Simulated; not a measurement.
# F6FeSnY2Pt4, a composed functional: a self-consistent calculation at fixed positions

Program: an electronic-structure code (development build), plane waves with its own PAW datasets. The cell is a stack of two films. It was generated, and needn't be a real material.

## Input

Lengths are in Å, energies in eV and positions fractional. Keys for the starting density, mixing and convergence are left out.

```yaml
crystal:
  lattice:
    - [5.33883, 0.017478, -0.066116]
    - [2.503639, -4.545555, -0.035205]
    - [-0.115941, 0.008301, 9.253813]
  atoms:
    - { symbol: F, position: [0.565866, 0.085444, 0.33545] }
    - { symbol: F, position: [0.681464, 0.407363, 0.155161] }
    - { symbol: F, position: [0.73639, 0.907274, 0.075662] }
    - { symbol: F, position: [0.006592, 0.086651, 0.423034] }
    - { symbol: F, position: [0.179846, 0.079253, 0.112479] }
    - { symbol: F, position: [0.137029, 0.621672, 0.21938] }
    - { symbol: Fe, position: [0.767538, 0.625146, 0.388275] }
    - { symbol: Sn, position: [0.493453, 0.235777, 0.134954] }
    - { symbol: "Y", position: [0.611705, 0.804217, 0.764199] }
    - { symbol: "Y", position: [0.918403, 0.163823, 0.872208] }
    - { symbol: Pt, position: [0.028189, 0.33298, 0.603935] }
    - { symbol: Pt, position: [0.209203, 0.551158, 0.822589] }
    - { symbol: Pt, position: [0.608869, 0.279847, 0.629012] }
    - { symbol: Pt, position: [0.11637, 0.827184, 0.597338] }
kpoints:
  mp_grid: { grid: [4, 4, 2], shift: [0.5, 0.0, 0.5] }
magnetization:
  spin_polarized: true
scf:
  occupations: { method: fermi_dirac }
hamiltonian:
  pseudopotentials: { kind: paw }
  xc: { exchange: slater, correlation: vwn5 }
basis:
  ecutwfc: 420
```

## Result

- Free energy: -71534.4461 eV per cell, -5109.6033 eV per atom (its zero depends on the PAW datasets)
- Energy extrapolated to zero smearing: -71534.3047 eV per cell
- Valence electrons: 166
- k-points at the start of the run: 16
- Spin: collinear
- Total spin moment of the cell: about 3.7 μB

Electrons near each atom are the smooth valence density's integral over a sphere (radii in Å: F 0.96, Fe 1.40, Sn 1.40, Y 1.40, Pt 1.40). The spheres may overlap, only waves up to 11 Å⁻¹ are summed, and the values aren't ionic charges. The spin moments are the program's own, from other spheres that don't overlap.

| Atom | Electrons | Spin moment, μB |
|---|---|---|
| F 1 | 6.70 | 0.03 |
| F 2 | 6.93 | 0.01 |
| F 3 | 6.90 | 0.00 |
| F 4 | 6.70 | 0.02 |
| F 5 | 6.64 | 0.00 |
| F 6 | 6.62 | 0.03 |
| Fe 7 | 14.87 | 3.21 |
| Sn 8 | 14.34 | 0.00 |
| Y 9 | 9.03 | -0.02 |
| Y 10 | 9.03 | -0.01 |
| Pt 11 | 17.43 | 0.09 |
| Pt 12 | 17.18 | 0.00 |
| Pt 13 | 17.28 | 0.01 |
| Pt 14 | 17.36 | 0.04 |

Long-wave Fourier components of the smooth valence density, as its integral over the cell times exp(-iG·r), in electrons:

| h k l | d, Å | Re | Im |
|---|---|---|---|
| 0 0 1 | 9.252 | -20.0 | 16.1 |
| 1 0 0 | 4.684 | 13.5 | 8.18 |
| 0 0 2 | 4.626 | -11.0 | -27.7 |
| 0 1 0 | 4.554 | -7.15 | -14.6 |
| 1 1 0 | 4.525 | 7.24 | 15.4 |
| 1 0 -1 | 4.215 | -30.1 | -21.4 |
| 1 0 1 | 4.144 | -1.41 | 6.10 |
| 1 1 -1 | 4.101 | -0.48 | -0.45 |
| 0 1 -1 | 4.089 | 4.97 | 5.54 |
| 0 1 1 | 4.083 | 3.33 | -10.4 |
| 1 1 1 | 4.030 | -5.28 | 27.8 |
| 1 0 -2 | 3.326 | 20.6 | -0.23 |
| 1 1 -2 | 3.271 | -4.26 | 1.41 |
| 1 0 2 | 3.257 | 5.57 | 9.96 |

This state isn't known to be the ground state.
